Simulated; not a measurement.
# Au4Cs4O4, r2SCAN: a self-consistent calculation at fixed positions

Program: an electronic-structure code (development build), plane waves with its own PAW datasets. The cell matches entry 8101136 of the Crystallography Open Database, at 1.013 times its volume per atom.

## Input

Lengths are in Å, energies in eV and positions fractional. Keys for the starting density, mixing and convergence are left out.

```yaml
crystal:
  lattice:
    - [-5.10413601, 5.10413601, 3.10192033]
    - [5.10413601, -5.10413601, 3.10192033]
    - [5.10413601, 5.10413601, -3.10192033]
  atoms:
    - { symbol: Au, position: [0.1464, 0.1464, 0.2928] }
    - { symbol: Au, position: [0.1464, 0.8536, 0.0] }
    - { symbol: Au, position: [0.8536, 0.8536, 0.7072] }
    - { symbol: Au, position: [0.8536, 0.1464, 0.0] }
    - { symbol: Cs, position: [0.5, 0.2007, 0.7007] }
    - { symbol: Cs, position: [0.2007, 0.5, 0.7007] }
    - { symbol: Cs, position: [0.5, 0.7993, 0.2993] }
    - { symbol: Cs, position: [0.7993, 0.5, 0.2993] }
    - { symbol: O, position: [0.0, 0.292, 0.292] }
    - { symbol: O, position: [0.292, 0.0, 0.292] }
    - { symbol: O, position: [0.0, 0.708, 0.708] }
    - { symbol: O, position: [0.708, 0.0, 0.708] }
kpoints:
  mp_grid: { grid: [4, 4, 3], shift: [0.0, 0.0, 0.5] }
magnetization:
  spin_polarized: false
scf:
  occupations: { method: fermi_dirac }
hamiltonian:
  pseudopotentials: { kind: paw }
  xc: r2scan
basis:
  ecutwfc: 500
```

## Result

- Free energy: -77672.6625 eV per cell, -6472.7219 eV per atom (its zero depends on the PAW datasets)
- Energy extrapolated to zero smearing: -77672.6625 eV per cell
- Valence electrons: 136
- k-points at the start of the run: 17
- Spin: not polarised

Electrons near each atom are the smooth valence density's integral over a sphere (radii in Å: Au 1.40, Cs 1.40, O 0.95). The spheres may overlap, only waves up to 11 Å⁻¹ are summed, and the values aren't ionic charges.

| Atom | Electrons |
|---|---|
| Au 1 | 17.86 |
| Au 2 | 17.86 |
| Au 3 | 17.86 |
| Au 4 | 17.86 |
| Cs 5 | 6.70 |
| Cs 6 | 6.70 |
| Cs 7 | 6.70 |
| Cs 8 | 6.70 |
| O 9 | 5.59 |
| O 10 | 5.59 |
| O 11 | 5.59 |
| O 12 | 5.59 |

Long-wave Fourier components of the smooth valence density, as the integral over the cell of the density times exp(-iG·r), in electrons:

| h k l | d, Å | Re | Im |
|---|---|---|---|
| 0 0 1 | 7.218 | 10.5 | 0.00 |
| 1 -1 0 | 7.218 | 10.5 | 0.00 |
| 0 1 0 | 5.302 | 38.9 | 0.00 |
| 0 1 -1 | 5.302 | 38.9 | 0.00 |
| 1 0 0 | 5.302 | 38.9 | 0.00 |
| 1 0 -1 | 5.302 | 38.9 | 0.00 |
| 1 -1 1 | 5.104 | -13.3 | 0.00 |
| 1 -1 -1 | 5.104 | -13.3 | 0.00 |
| 0 1 1 | 3.677 | -10.6 | 0.00 |
| 0 1 -2 | 3.677 | -10.6 | 0.00 |
| 1 0 1 | 3.677 | -10.6 | 0.00 |
| 1 0 -2 | 3.677 | -10.6 | 0.00 |
| 1 -2 0 | 3.677 | -10.6 | 0.00 |
| 1 -2 1 | 3.677 | -10.6 | 0.00 |

This state isn't known to be the ground state.
